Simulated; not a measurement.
# Pu4Si4, r2SCAN: a self-consistent calculation at fixed positions

Program: an electronic-structure code (development build), plane waves with its own PAW datasets. The cell is a known structure type with other elements put in, at an estimated volume. It was generated, and needn't be a real material.

## Input

Lengths are in Å, energies in eV and positions fractional. Keys for the starting density, mixing and convergence are left out.

```yaml
crystal:
  lattice:
    - [4.3996732, 0.0, 0.0]
    - [2.19983711, -6.56361769, 0.0]
    - [0.0, 0.0, -6.56361769]
  atoms:
    - { symbol: Pu, position: [0.4461, 0.1078, 0.75] }
    - { symbol: Pu, position: [0.5539, 0.8922, 0.25] }
    - { symbol: Si, position: [0.0966, 0.8068, 0.9435] }
    - { symbol: Si, position: [0.9034, 0.1932, 0.4435] }
    - { symbol: Si, position: [0.9034, 0.1932, 0.0565] }
    - { symbol: Si, position: [0.0966, 0.8068, 0.5565] }
    - { symbol: Pu, position: [0.7264, 0.5472, 0.75] }
    - { symbol: Pu, position: [0.2736, 0.4528, 0.25] }
kpoints:
  mp_grid: { grid: [4, 3, 3], shift: [0.0, 0.0, 0.5] }
magnetization:
  spin_polarized: false
scf:
  occupations: { method: gaussian, width: 0.0338 }
  lower_state_search: standard
hamiltonian:
  pseudopotentials: { kind: paw }
  xc: r2scan
basis:
  ecutwfc: 500
```

## Result

- Free energy: -62862.1722 eV per cell, -7857.7715 eV per atom (its zero depends on the PAW datasets)
- Energy extrapolated to zero smearing: -62862.1690 eV per cell
- Valence electrons: 80
- k-points at the start of the run: 19 (the crystal's symmetry wasn't imposed)
- Spin: not polarised

Electrons near each atom are the smooth valence density's integral over a sphere (radii in Å: Pu 1.40, Si 1.40). The spheres may overlap, only waves up to 11 Å⁻¹ are summed, and the values aren't ionic charges.

| Atom | Electrons |
|---|---|
| Pu 1 | 13.19 |
| Pu 2 | 13.19 |
| Si 3 | 3.36 |
| Si 4 | 3.36 |
| Si 5 | 3.36 |
| Si 6 | 3.36 |
| Pu 7 | 13.15 |
| Pu 8 | 13.15 |

Long-wave Fourier components of the smooth valence density, as the integral over the cell of the density times exp(-iG·r), in electrons:

| h k l | d, Å | Re | Im |
|---|---|---|---|
| 0 1 0 | 6.564 | -0.36 | 0.00 |
| 0 1 1 | 4.641 | 4.33 | -0.01 |
| 0 1 -1 | 4.641 | -4.33 | -0.01 |
| 1 1 0 | 4.172 | -15.8 | -0.02 |
| 1 0 0 | 4.172 | -15.8 | -0.02 |
| 1 1 1 | 3.521 | 10.5 | 0.00 |
| 1 1 -1 | 3.521 | -10.4 | 0.05 |
| 1 0 1 | 3.521 | -10.5 | 0.00 |
| 1 0 -1 | 3.521 | 10.4 | -0.05 |
| 0 0 2 | 3.282 | -28.5 | -0.03 |
| 0 2 0 | 3.282 | 12.8 | 0.00 |
| 1 2 0 | 3.103 | -2.82 | 0.03 |
| 1 -1 0 | 3.103 | -2.82 | 0.02 |
| 0 1 2 | 2.935 | 3.55 | 0.00 |

This state isn't known to be the ground state.
